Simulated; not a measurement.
# Pb2Tl4Zr2S7, r2SCAN: a self-consistent calculation at fixed positions

Program: an electronic-structure code (development build), plane waves with its own PAW datasets. The cell is a crystal's, with a point defect. It was generated, and needn't be a real material.

## Input

Lengths are in Å, energies in eV and positions fractional. Keys for the starting density, mixing and convergence are left out.

```yaml
crystal:
  lattice:
    - [0.005014, 8.054344, -0.012884]
    - [7.553537, -4.022455, 0.017598]
    - [2.150161, 0.011355, -6.192054]
  atoms:
    - { symbol: Pb, position: [0.614197, 0.002876, 0.764327] }
    - { symbol: Pb, position: [0.378697, 0.982768, 0.237622] }
    - { symbol: Tl, position: [0.626786, 0.502198, 0.794854] }
    - { symbol: Tl, position: [0.127988, 0.506126, 0.743693] }
    - { symbol: Tl, position: [0.364214, 0.507241, 0.232495] }
    - { symbol: Tl, position: [0.87308, 0.513072, 0.260617] }
    - { symbol: Zr, position: [0.120912, 0.001712, 0.734173] }
    - { symbol: Zr, position: [0.859068, 0.015289, 0.217355] }
    - { symbol: S, position: [0.200616, 0.183583, 0.996445] }
    - { symbol: S, position: [0.003319, 0.804361, 0.491091] }
    - { symbol: S, position: [0.792318, 0.809698, 0.999581] }
    - { symbol: S, position: [0.98912, 0.196184, 0.489905] }
    - { symbol: S, position: [0.462025, 0.225709, 0.497713] }
    - { symbol: S, position: [0.224104, 0.786034, 0.957727] }
    - { symbol: S, position: [0.766142, 0.215118, 0.04076] }
kpoints:
  mp_grid: { grid: [3, 3, 3], shift: [0.0, 0.5, 0.0] }
magnetization:
  spin_polarized: false
scf:
  occupations: { method: fermi_dirac }
  lower_state_search: "off"
hamiltonian:
  pseudopotentials: { kind: paw }
  xc: r2scan
basis:
  ecutwfc: 500
```

## Result

- Free energy: -84419.0897 eV per cell, -5627.9393 eV per atom (its zero depends on the PAW datasets)
- Energy extrapolated to zero smearing: -84419.0580 eV per cell
- Valence electrons: 146
- k-points at the start of the run: 14
- Spin: not polarised

Electrons near each atom are the smooth valence density's integral over a sphere (radii in Å: Pb 1.40, Tl 1.40, Zr 1.40, S 1.32). The spheres may overlap, only waves up to 11 Å⁻¹ are summed, and the values aren't ionic charges.

| Atom | Electrons |
|---|---|
| Pb 1 | 11.92 |
| Pb 2 | 11.94 |
| Tl 3 | 11.18 |
| Tl 4 | 11.20 |
| Tl 5 | 11.19 |
| Tl 6 | 11.22 |
| Zr 7 | 9.99 |
| Zr 8 | 10.15 |
| S 9 | 5.41 |
| S 10 | 5.39 |
| S 11 | 5.48 |
| S 12 | 5.42 |
| S 13 | 5.31 |
| S 14 | 5.44 |
| S 15 | 5.57 |

Long-wave Fourier components of the smooth valence density, as its integral over the cell times exp(-iG·r), in electrons:

| h k l | d, Å | Re | Im |
|---|---|---|---|
| 0 1 0 | 7.142 | 10.0 | -3.06 |
| 1 0 0 | 7.016 | 5.97 | -0.99 |
| 1 -1 0 | 7.015 | -2.03 | -3.47 |
| 0 0 1 | 6.195 | 10.6 | -0.74 |
| 0 1 1 | 5.689 | 0.70 | 5.17 |
| 1 0 1 | 5.073 | -4.36 | 4.01 |
| 1 -1 -1 | 5.056 | -0.35 | 3.87 |
| 1 -1 1 | 4.318 | 0.56 | 6.57 |
| 1 0 -1 | 4.308 | -5.17 | 3.62 |
| 1 1 0 | 4.099 | 0.62 | 3.60 |
| 1 -2 0 | 4.098 | -9.03 | 2.47 |
| 0 1 -1 | 4.068 | 2.18 | 3.53 |
| 2 -1 0 | 4.027 | 2.23 | 3.39 |
| 1 1 1 | 3.975 | -0.05 | -3.33 |

This state isn't known to be the ground state.
